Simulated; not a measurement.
# Ni4F8, r2SCAN +U: a self-consistent calculation at fixed positions

Program: an electronic-structure code (development build), plane waves with its own PAW datasets. The cell matches entry 9009077 of the Crystallography Open Database, at 0.984 times its volume per atom.

## Input

Lengths are in Å, energies in eV and positions fractional. Keys for the starting density, mixing and convergence are left out.

```yaml
crystal:
  lattice:
    - [4.62593735, 0.0, 3.06724733]
    - [0.0, 4.62593735, 0.0]
    - [4.62593735, 0.0, -3.06724733]
  atoms:
    - { symbol: Ni, position: [0.0, 0.0, 0.0] }
    - { symbol: Ni, position: [0.5, 0.0, 0.5] }
    - { symbol: Ni, position: [0.0, 0.5, 0.5] }
    - { symbol: Ni, position: [0.5, 0.5, 0.0] }
    - { symbol: F, position: [0.151, 0.302, 0.151] }
    - { symbol: F, position: [0.651, 0.302, 0.651] }
    - { symbol: F, position: [0.349, 0.802, 0.849] }
    - { symbol: F, position: [0.849, 0.802, 0.349] }
    - { symbol: F, position: [0.349, 0.698, 0.349] }
    - { symbol: F, position: [0.849, 0.698, 0.849] }
    - { symbol: F, position: [0.151, 0.198, 0.651] }
    - { symbol: F, position: [0.651, 0.198, 0.151] }
kpoints:
  mp_grid: { grid: [4, 4, 4], shift: [0.0, 0.0, 0.0] }
magnetization:
  spin_polarized: true
scf:
  occupations: { method: fermi_dirac }
hamiltonian:
  pseudopotentials: { kind: paw }
  xc: r2scan
  hubbard:
    projectors: all-electron-ortho-atomic
    sites: [{ species: Ni, l: d, u_eff: 1.73 }]
basis:
  ecutwfc: 500
```

## Result

- Free energy: -29862.2998 eV per cell, -2488.5250 eV per atom (its zero depends on the PAW datasets)
- Energy extrapolated to zero smearing: -29862.2998 eV per cell
- Valence electrons: 128
- k-points at the start of the run: 36 (the crystal's symmetry wasn't imposed)
- Spin: collinear
- Total spin moment of the cell: about 0.0 μB

Electrons near each atom are the smooth valence density's integral over a sphere (radii in Å: Ni 1.38, F 0.96). The spheres may overlap, only waves up to 11 Å⁻¹ are summed, and the values aren't ionic charges. The spin moments are the program's own, from other spheres that don't overlap.

| Atom | Electrons | Spin moment, μB |
|---|---|---|
| Ni 1 | 17.62 | -1.73 |
| Ni 2 | 17.62 | -1.73 |
| Ni 3 | 17.62 | 1.73 |
| Ni 4 | 17.62 | 1.73 |
| F 5 | 6.77 | 0.03 |
| F 6 | 6.77 | 0.03 |
| F 7 | 6.77 | -0.03 |
| F 8 | 6.77 | -0.03 |
| F 9 | 6.77 | 0.03 |
| F 10 | 6.77 | 0.03 |
| F 11 | 6.77 | -0.03 |
| F 12 | 6.77 | -0.03 |

Long-wave Fourier components of the smooth valence density, as its integral over the cell times exp(-iG·r), in electrons:

| h k l | d, Å | Re | Im |
|---|---|---|---|
| 1 1 1 | 3.271 | 60.1 | 0.00 |
| 1 -1 1 | 3.271 | 60.1 | 0.00 |
| 0 0 2 | 2.556 | 36.7 | 0.00 |
| 1 1 -1 | 2.556 | 36.7 | 0.00 |
| 1 -1 -1 | 2.556 | 36.7 | 0.00 |
| 2 0 0 | 2.556 | 36.7 | 0.00 |
| 0 2 0 | 2.313 | 17.5 | 0.00 |
| 2 0 2 | 2.313 | 17.5 | 0.00 |
| 0 1 2 | 2.237 | -32.1 | 0.00 |
| 0 1 -2 | 2.237 | 32.1 | 0.00 |
| 2 1 0 | 2.237 | -32.1 | 0.00 |
| 2 -1 0 | 2.237 | 32.1 | 0.00 |
| 1 2 1 | 2.069 | 19.1 | 0.00 |
| 1 -2 1 | 2.069 | -19.1 | 0.00 |

This state isn't known to be the ground state.
